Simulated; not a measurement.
# Nd4Fe2RhGe3Si, PBE: a self-consistent calculation at fixed positions

Program: an electronic-structure code (development build), plane waves with its own PAW datasets. The cell is a crystal's, with a point defect. It was generated, and needn't be a real material.

## Input

Lengths are in Å, energies in eV and positions fractional. Keys for the starting density, mixing and convergence are left out.

```yaml
crystal:
  lattice:
    - [0.042847, 4.069745, 0.048373]
    - [7.565774, -1.955667, -0.126667]
    - [2.100626, -0.056246, -6.712716]
  atoms:
    - { symbol: Nd, position: [0.33201, 0.69484, 0.927991] }
    - { symbol: Nd, position: [0.673572, 0.293441, 0.089935] }
    - { symbol: Nd, position: [0.613544, 0.172747, 0.639415] }
    - { symbol: Nd, position: [0.38027, 0.835789, 0.355084] }
    - { symbol: Fe, position: [0.244684, 0.434645, 0.361238] }
    - { symbol: Fe, position: [0.803264, 0.563748, 0.666995] }
    - { symbol: Rh, position: [0.017843, 0.974863, 0.984547] }
    - { symbol: Ge, position: [0.108191, 0.161998, 0.353124] }
    - { symbol: Ge, position: [0.984323, 0.859466, 0.617648] }
    - { symbol: Si, position: [0.179252, 0.396783, 0.713998] }
    - { symbol: Ge, position: [0.841823, 0.594226, 0.297073] }
kpoints:
  mp_grid: { grid: [5, 3, 3], shift: [0.5, 0.0, 0.5] }
magnetization:
  spin_polarized: false
scf:
  occupations: { method: methfessel_paxton, width: 0.0147 }
  lower_state_search: "off"
hamiltonian:
  pseudopotentials: { kind: paw }
  xc: pbe
basis:
  ecutwfc: 420
```

## Result

- Free energy: -58205.2412 eV per cell, -5291.3856 eV per atom (its zero depends on the PAW datasets)
- Energy extrapolated to zero smearing: -58205.2412 eV per cell
- Valence electrons: 151
- k-points at the start of the run: 23
- Spin: not polarised

Electrons near each atom are the smooth valence density's integral over a sphere (radii in Å: Nd 1.40, Fe 1.40, Rh 1.40, Ge 1.40, Si 1.40). The spheres may overlap, only waves up to 11 Å⁻¹ are summed, and the values aren't ionic charges.

| Atom | Electrons |
|---|---|
| Nd 1 | 11.65 |
| Nd 2 | 11.66 |
| Nd 3 | 11.71 |
| Nd 4 | 11.80 |
| Fe 5 | 16.29 |
| Fe 6 | 16.13 |
| Rh 7 | 16.06 |
| Ge 8 | 13.62 |
| Ge 9 | 13.50 |
| Si 10 | 3.63 |
| Ge 11 | 13.35 |

Long-wave Fourier components of the smooth valence density, as its integral over the cell times exp(-iG·r), in electrons:

| h k l | d, Å | Re | Im |
|---|---|---|---|
| 0 1 0 | 7.208 | -6.06 | 5.99 |
| 0 0 1 | 6.682 | -17.6 | -9.19 |
| 0 1 1 | 5.904 | -0.57 | 8.96 |
| 0 1 -1 | 4.280 | 22.0 | -5.55 |
| 1 0 0 | 3.943 | 23.0 | -0.73 |
| 1 -1 0 | 3.888 | 8.50 | -17.8 |
| 0 2 1 | 3.689 | 2.95 | 3.44 |
| 0 2 0 | 3.604 | 5.14 | -3.82 |
| 1 -1 -1 | 3.528 | -18.1 | 6.25 |
| 1 0 1 | 3.493 | -21.3 | 1.90 |
| 0 1 2 | 3.473 | 18.8 | -4.19 |
| 0 0 2 | 3.341 | -4.06 | 7.54 |
| 1 0 -1 | 3.307 | 12.8 | 1.28 |
| 1 -1 1 | 3.214 | 10.9 | -0.41 |

This state isn't known to be the ground state.
